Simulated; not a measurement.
# Y2O8Ta2, PBE: a self-consistent calculation at fixed positions

Program: an electronic-structure code (development build), plane waves with its own PAW datasets. The cell is disordered. It was generated, and needn't be a real material. It carries a charge of +2 e.

## Input

Lengths are in Å, energies in eV and positions fractional. Keys for the starting density, mixing and convergence are left out.

```yaml
crystal:
  lattice:
    - [5.828204, -0.305515, -1.009087]
    - [0.086286, 4.82303, 0.207514]
    - [-0.252748, -1.126514, 5.629388]
  atoms:
    - { symbol: "Y", position: [0.911493, 0.582266, 0.955007] }
    - { symbol: "Y", position: [0.234577, 0.058519, 0.805723] }
    - { symbol: O, position: [0.41118, 0.60982, 0.712352] }
    - { symbol: O, position: [0.473809, 0.946208, 0.345856] }
    - { symbol: O, position: [0.858248, 0.766539, 0.566652] }
    - { symbol: O, position: [0.645062, 0.135291, 0.014835] }
    - { symbol: Ta, position: [0.831477, 0.198714, 0.421075] }
    - { symbol: Ta, position: [0.381779, 0.460599, 0.297125] }
    - { symbol: O, position: [0.605865, 0.224952, 0.719595] }
    - { symbol: O, position: [0.195624, 0.89488, 0.365325] }
    - { symbol: O, position: [0.036617, 0.611686, 0.397509] }
    - { symbol: O, position: [0.617882, 0.883594, 0.765503] }
kpoints:
  mp_grid: { grid: [3, 4, 3], shift: [0.0, 0.0, 0.0] }
magnetization:
  spin_polarized: false
scf:
  occupations: { method: fermi_dirac }
  lower_state_search: "off"
hamiltonian:
  pseudopotentials: { kind: paw }
  xc: pbe
total_charge: 2
basis:
  ecutwfc: 420
```

## Result

- Free energy: -32105.1034 eV per cell, -2675.4253 eV per atom (its zero depends on the PAW datasets)
- Energy extrapolated to zero smearing: -32104.9704 eV per cell
- Valence electrons: 94
- k-points at the start of the run: 19
- Spin: not polarised

Electrons near each atom are the smooth valence density's integral over a sphere (radii in Å: Y 1.40, O 0.95, Ta 1.40). The spheres may overlap, only waves up to 11 Å⁻¹ are summed, and the values aren't ionic charges.

| Atom | Electrons |
|---|---|
| Y 1 | 8.68 |
| Y 2 | 8.72 |
| O 3 | 5.43 |
| O 4 | 5.47 |
| O 5 | 5.46 |
| O 6 | 5.47 |
| Ta 7 | 10.69 |
| Ta 8 | 10.58 |
| O 9 | 5.47 |
| O 10 | 5.47 |
| O 11 | 5.56 |
| O 12 | 5.44 |

Long-wave Fourier components of the smooth valence density, as the integral over the cell of the density times exp(-iG·r), in electrons:

| h k l | d, Å | Re | Im |
|---|---|---|---|
| 1 0 0 | 5.787 | -5.80 | 3.49 |
| 0 0 1 | 5.552 | -13.5 | 1.63 |
| 0 1 0 | 4.757 | 3.96 | 0.94 |
| 1 0 -1 | 4.505 | 3.83 | 5.22 |
| 0 1 -1 | 3.951 | 0.90 | -10.2 |
| 1 -1 0 | 3.817 | -12.7 | -3.85 |
| 1 0 1 | 3.644 | -9.02 | -2.52 |
| 1 1 0 | 3.547 | 0.55 | 9.26 |
| 1 1 -1 | 3.404 | -15.0 | 5.56 |
| 0 1 1 | 3.348 | -3.81 | 1.61 |
| 1 -1 -1 | 3.152 | -3.59 | -10.0 |
| 1 -1 1 | 3.139 | 2.70 | 0.03 |
| 2 0 0 | 2.893 | 0.45 | 7.06 |
| 2 0 -1 | 2.819 | -8.76 | -4.91 |

This state isn't known to be the ground state.
